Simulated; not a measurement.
# IrMn3N, PBE +U: a self-consistent calculation at fixed positions

Program: an electronic-structure code (development build), plane waves with its own PAW datasets. The cell is disordered. It was generated, and needn't be a real material.

## Input

Lengths are in Å, energies in eV and positions fractional. Keys for the starting density, mixing and convergence are left out.

```yaml
crystal:
  lattice:
    - [4.269701, -0.671074, 0.45437]
    - [0.01404, 3.888135, -0.048339]
    - [-0.037605, 0.046256, 3.683588]
  atoms:
    - { symbol: Ir, position: [0.05502, 0.723966, 0.246388] }
    - { symbol: Mn, position: [0.316848, 0.211297, 0.894453] }
    - { symbol: Mn, position: [0.853278, 0.369308, 0.759444] }
    - { symbol: Mn, position: [0.577143, 0.973447, 0.366662] }
    - { symbol: "N", position: [0.604822, 0.48352, 0.223538] }
kpoints:
  mp_grid: { grid: [4, 5, 5], shift: [0.5, 0.0, 0.0] }
magnetization:
  spin_polarized: false
scf:
  occupations: { method: methfessel_paxton, width: 0.0417 }
  lower_state_search: "off"
hamiltonian:
  pseudopotentials: { kind: paw }
  xc: pbe
  hubbard:
    projectors: all-electron-ortho-atomic
    sites:
      - { species: Ir, l: d, u_eff: 1.74 }
      - { species: Mn, l: d, u_eff: 4.54 }
basis:
  ecutwfc: 420
```

## Result

- Free energy: -23996.0742 eV per cell, -4799.2148 eV per atom (its zero depends on the PAW datasets)
- Energy extrapolated to zero smearing: -23996.0742 eV per cell
- Valence electrons: 67
- k-points at the start of the run: 50
- Spin: not polarised

Electrons near each atom are the smooth valence density's integral over a sphere (radii in Å: Ir 1.40, Mn 1.40, N 1.02). The spheres may overlap, only waves up to 11 Å⁻¹ are summed, and the values aren't ionic charges.

| Atom | Electrons |
|---|---|
| Ir 1 | 16.41 |
| Mn 2 | 15.06 |
| Mn 3 | 15.18 |
| Mn 4 | 15.27 |
| N 5 | 4.98 |

Eigenvalues of the Hubbard occupation matrices (for one spin):

- Ir 1 5d: 0.70 0.78 0.81 0.85 0.87
- Mn 2 3d: 0.18 0.23 0.80 0.85 0.86
- Mn 3 3d: 0.18 0.24 0.77 0.84 0.89
- Mn 4 3d: 0.22 0.39 0.62 0.79 0.91

Long-wave Fourier components of the smooth valence density, as its integral over the cell times exp(-iG·r), in electrons:

| h k l | d, Å | Re | Im |
|---|---|---|---|
| 1 0 0 | 4.276 | 0.44 | 2.38 |
| 0 1 0 | 3.843 | 0.70 | -6.58 |
| 0 0 1 | 3.668 | 3.00 | -5.41 |
| 1 -1 0 | 3.104 | -13.2 | -12.5 |
| 1 0 1 | 2.923 | 2.71 | -5.98 |
| 0 1 1 | 2.673 | 16.9 | -16.6 |
| 1 0 -1 | 2.663 | 2.87 | -13.0 |
| 1 1 0 | 2.663 | -12.8 | 2.31 |
| 0 1 -1 | 2.634 | -27.5 | -0.81 |
| 1 -1 1 | 2.438 | 9.86 | -6.03 |
| 1 -1 -1 | 2.306 | 9.68 | -10.5 |
| 1 1 1 | 2.229 | 13.9 | -2.21 |
| 2 0 0 | 2.138 | 2.66 | 0.80 |
| 1 1 -1 | 2.088 | -14.3 | -0.29 |

This state isn't known to be the ground state.
